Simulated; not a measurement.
# C4Sn4Tb2, r2SCAN: a self-consistent calculation at fixed positions

Program: an electronic-structure code (development build), plane waves with its own PAW datasets. The cell is a known structure type with other elements put in, then strained and with its atoms displaced. It was generated, and needn't be a real material.

## Input

Lengths are in Å, energies in eV and positions fractional. Keys for the starting density, mixing and convergence are left out.

```yaml
crystal:
  lattice:
    - [6.338542, 0.022579, 0.082242]
    - [0.022579, 6.378319, -0.038826]
    - [0.055116, -0.02602, 4.293311]
  atoms:
    - { symbol: C, position: [0.174823, 0.675268, 0.509605] }
    - { symbol: C, position: [0.346316, 0.173727, 0.506941] }
    - { symbol: C, position: [0.838979, 0.350506, 0.473448] }
    - { symbol: C, position: [0.663261, 0.826332, 0.464239] }
    - { symbol: Sn, position: [0.368518, 0.859274, 0.516499] }
    - { symbol: Sn, position: [0.162924, 0.361442, 0.464807] }
    - { symbol: Sn, position: [0.651977, 0.12293, 0.508008] }
    - { symbol: Sn, position: [0.852282, 0.640757, 0.483497] }
    - { symbol: Tb, position: [0.005525, 0.992545, 0.972263] }
    - { symbol: Tb, position: [0.505147, 0.496991, 0.973873] }
kpoints:
  mp_grid: { grid: [3, 3, 4], shift: [0.0, 0.0, 0.5] }
magnetization:
  spin_polarized: false
scf:
  occupations: { method: fermi_dirac }
  lower_state_search: standard
hamiltonian:
  pseudopotentials: { kind: paw }
  xc: r2scan
basis:
  ecutwfc: 500
```

## Result

- Free energy: -45041.3462 eV per cell, -4504.1346 eV per atom (its zero depends on the PAW datasets)
- Energy extrapolated to zero smearing: -45041.1317 eV per cell
- Valence electrons: 110
- k-points at the start of the run: 18
- Spin: not polarised

Electrons near each atom are the smooth valence density's integral over a sphere (radii in Å: C 1.06, Sn 1.40, Tb 1.40). The spheres may overlap, only waves up to 11 Å⁻¹ are summed, and the values aren't ionic charges.

| Atom | Electrons |
|---|---|
| C 1 | 4.34 |
| C 2 | 4.47 |
| C 3 | 4.23 |
| C 4 | 4.62 |
| Sn 5 | 13.69 |
| Sn 6 | 13.49 |
| Sn 7 | 13.40 |
| Sn 8 | 13.68 |
| Tb 9 | 16.88 |
| Tb 10 | 16.89 |

Long-wave Fourier components of the smooth valence density, as its integral over the cell times exp(-iG·r), in electrons:

| h k l | d, Å | Re | Im |
|---|---|---|---|
| 0 1 0 | 6.378 | 0.42 | 1.77 |
| 1 0 0 | 6.337 | -2.02 | 0.26 |
| 1 1 0 | 4.512 | 8.00 | 0.95 |
| 1 -1 0 | 4.479 | 10.8 | 0.00 |
| 0 0 1 | 4.292 | -25.1 | 2.27 |
| 1 0 1 | 3.597 | 2.18 | -2.72 |
| 0 1 -1 | 3.581 | 0.69 | -3.77 |
| 0 1 1 | 3.541 | -1.65 | 2.24 |
| 1 0 -1 | 3.512 | 1.08 | 1.99 |
| 0 2 0 | 3.189 | 14.1 | 1.88 |
| 2 0 0 | 3.168 | 9.31 | -0.21 |
| 1 -1 1 | 3.141 | 40.0 | -0.96 |
| 1 1 1 | 3.125 | 40.4 | 6.59 |
| 1 1 -1 | 3.095 | 39.9 | -8.11 |

This state isn't known to be the ground state.
